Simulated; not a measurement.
# Lu2Si2Al, PBE: a self-consistent calculation at fixed positions

Program: an electronic-structure code (development build), plane waves with its own PAW datasets. The cell matches entry 1526754 of the Crystallography Open Database, at 1.007 times its volume per atom.

## Input

Lengths are in Å, energies in eV and positions fractional. Keys for the starting density, mixing and convergence are left out.

```yaml
crystal:
  lattice:
    - [0.0, 0.0, 4.009844]
    - [4.217302, -2.837258, 2.004922]
    - [4.217302, 2.837258, -2.004922]
  atoms:
    - { symbol: Lu, position: [0.5, 0.71113, 0.71113] }
    - { symbol: Lu, position: [0.5, 0.28887, 0.28887] }
    - { symbol: Si, position: [0.7893, 0.7107, 0.2893] }
    - { symbol: Si, position: [0.2107, 0.2893, 0.7107] }
    - { symbol: Al, position: [0.0, 0.0, 0.0] }
kpoints:
  mp_grid: { grid: [6, 4, 4], shift: [0.0, 0.5, 0.5] }
magnetization:
  spin_polarized: false
scf:
  occupations: { method: fermi_dirac }
  lower_state_search: "off"
hamiltonian:
  pseudopotentials: { kind: paw }
  xc: pbe
basis:
  ecutwfc: 420
```

## Result

- Free energy: -31277.4248 eV per cell, -6255.4850 eV per atom (its zero depends on the PAW datasets)
- Energy extrapolated to zero smearing: -31277.3915 eV per cell
- Valence electrons: 61
- k-points at the start of the run: 32
- Spin: not polarised

Electrons near each atom are the smooth valence density's integral over a sphere (radii in Å: Lu 1.40, Si 1.40, Al 1.40). The spheres may overlap, only waves up to 11 Å⁻¹ are summed, and the values aren't ionic charges.

| Atom | Electrons |
|---|---|
| Lu 1 | 22.94 |
| Lu 2 | 22.94 |
| Si 3 | 3.54 |
| Si 4 | 3.54 |
| Al 5 | 2.20 |

Long-wave Fourier components of the smooth valence density, as its integral over the cell times exp(-iG·r), in electrons:

| h k l | d, Å | Re | Im |
|---|---|---|---|
| 0 0 1 | 4.708 | -9.78 | 0.00 |
| 0 1 0 | 4.708 | -9.78 | 0.00 |
| 0 1 1 | 4.217 | -30.1 | 0.00 |
| 1 0 -1 | 3.621 | 6.72 | 0.00 |
| 1 1 0 | 3.621 | 6.72 | 0.00 |
| 1 0 0 | 3.275 | -34.7 | 0.00 |
| 1 1 -1 | 3.275 | -34.6 | 0.00 |
| 0 1 -1 | 2.837 | 31.9 | 0.00 |
| 1 0 -2 | 2.587 | 28.0 | 0.00 |
| 1 1 1 | 2.587 | 28.0 | 0.00 |
| 1 2 0 | 2.587 | 28.0 | 0.00 |
| 1 -1 -1 | 2.587 | 28.0 | 0.00 |
| 0 1 2 | 2.519 | 20.3 | 0.00 |
| 0 2 1 | 2.519 | 20.3 | 0.00 |

This state isn't known to be the ground state.
